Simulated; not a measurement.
# Dy2Ti2As2O2, BLYP: a self-consistent calculation at fixed positions

Program: an electronic-structure code (development build), plane waves with its own PAW datasets. The cell is a known structure type with other elements put in, at an estimated volume. It was generated, and needn't be a real material.

## Input

Lengths are in Å, energies in eV and positions fractional. Keys for the starting density, mixing and convergence are left out.

```yaml
crystal:
  lattice:
    - [4.04160663, 0.0, 0.0]
    - [0.0, 4.02912057, 0.0]
    - [0.0, 0.0, 8.04719302]
  atoms:
    - { symbol: Dy, position: [0.25, 0.25, 0.13183], spin: 5.0 }
    - { symbol: Dy, position: [0.75, 0.75, 0.86817], spin: -5.0 }
    - { symbol: Ti, position: [0.75, 0.25, 0.5007], spin: 1.0 }
    - { symbol: Ti, position: [0.25, 0.75, 0.4993], spin: -1.0 }
    - { symbol: As, position: [0.25, 0.25, 0.6682] }
    - { symbol: As, position: [0.75, 0.75, 0.3318] }
    - { symbol: O, position: [0.75, 0.25, 0.991] }
    - { symbol: O, position: [0.25, 0.75, 0.009] }
kpoints:
  mp_grid: { grid: [5, 5, 3], shift: [0.0, 0.0, 0.0] }
magnetization:
  spin_polarized: true
scf:
  occupations: { method: gaussian, width: 0.048 }
hamiltonian:
  pseudopotentials: { kind: paw }
  xc: blyp
basis:
  ecutwfc: 420
```

## Result

- Free energy: -37148.5508 eV per cell, -4643.5689 eV per atom (its zero depends on the PAW datasets)
- Energy extrapolated to zero smearing: -37148.5464 eV per cell
- Valence electrons: 106
- k-points at the start of the run: 18
- Spin: collinear
- Total spin moment of the cell: about 0.0 μB

Electrons near each atom are the smooth valence density's integral over a sphere (radii in Å: Dy 1.40, Ti 1.40, As 1.40, O 0.95). The spheres may overlap, only waves up to 11 Å⁻¹ are summed, and the values aren't ionic charges. The spin moments are the program's own, from other spheres that don't overlap.

| Atom | Electrons | Spin moment, μB |
|---|---|---|
| Dy 1 | 17.90 | 4.69 |
| Dy 2 | 17.90 | -4.69 |
| Ti 3 | 11.36 | 0.00 |
| Ti 4 | 11.36 | 0.00 |
| As 5 | 14.58 | 0.00 |
| As 6 | 14.58 | 0.00 |
| O 7 | 5.74 | -0.01 |
| O 8 | 5.74 | 0.01 |

Long-wave Fourier components of the smooth valence density, as its integral over the cell times exp(-iG·r), in electrons:

| h k l | d, Å | Re | Im |
|---|---|---|---|
| 0 0 1 | 8.047 | 0.52 | 0.00 |
| 0 0 2 | 4.024 | 13.5 | 0.00 |
| 1 0 1 | 3.612 | -1.85 | 0.00 |
| 1 0 -1 | 3.612 | 1.85 | 0.00 |
| 0 1 1 | 3.603 | -0.55 | 0.00 |
| 0 1 -1 | 3.603 | 0.55 | 0.00 |
| 1 1 0 | 2.853 | -21.0 | 0.00 |
| 1 -1 0 | 2.853 | 21.0 | 0.00 |
| 1 0 2 | 2.852 | -41.9 | 0.00 |
| 1 0 -2 | 2.852 | 41.9 | 0.00 |
| 0 1 2 | 2.847 | -40.1 | 0.00 |
| 0 1 -2 | 2.847 | 40.1 | 0.00 |
| 1 1 1 | 2.689 | -11.3 | 0.00 |
| 1 1 -1 | 2.689 | -11.3 | 0.00 |

This state isn't known to be the ground state. An open f shell has many self-consistent states, and a run often ends in a higher one.
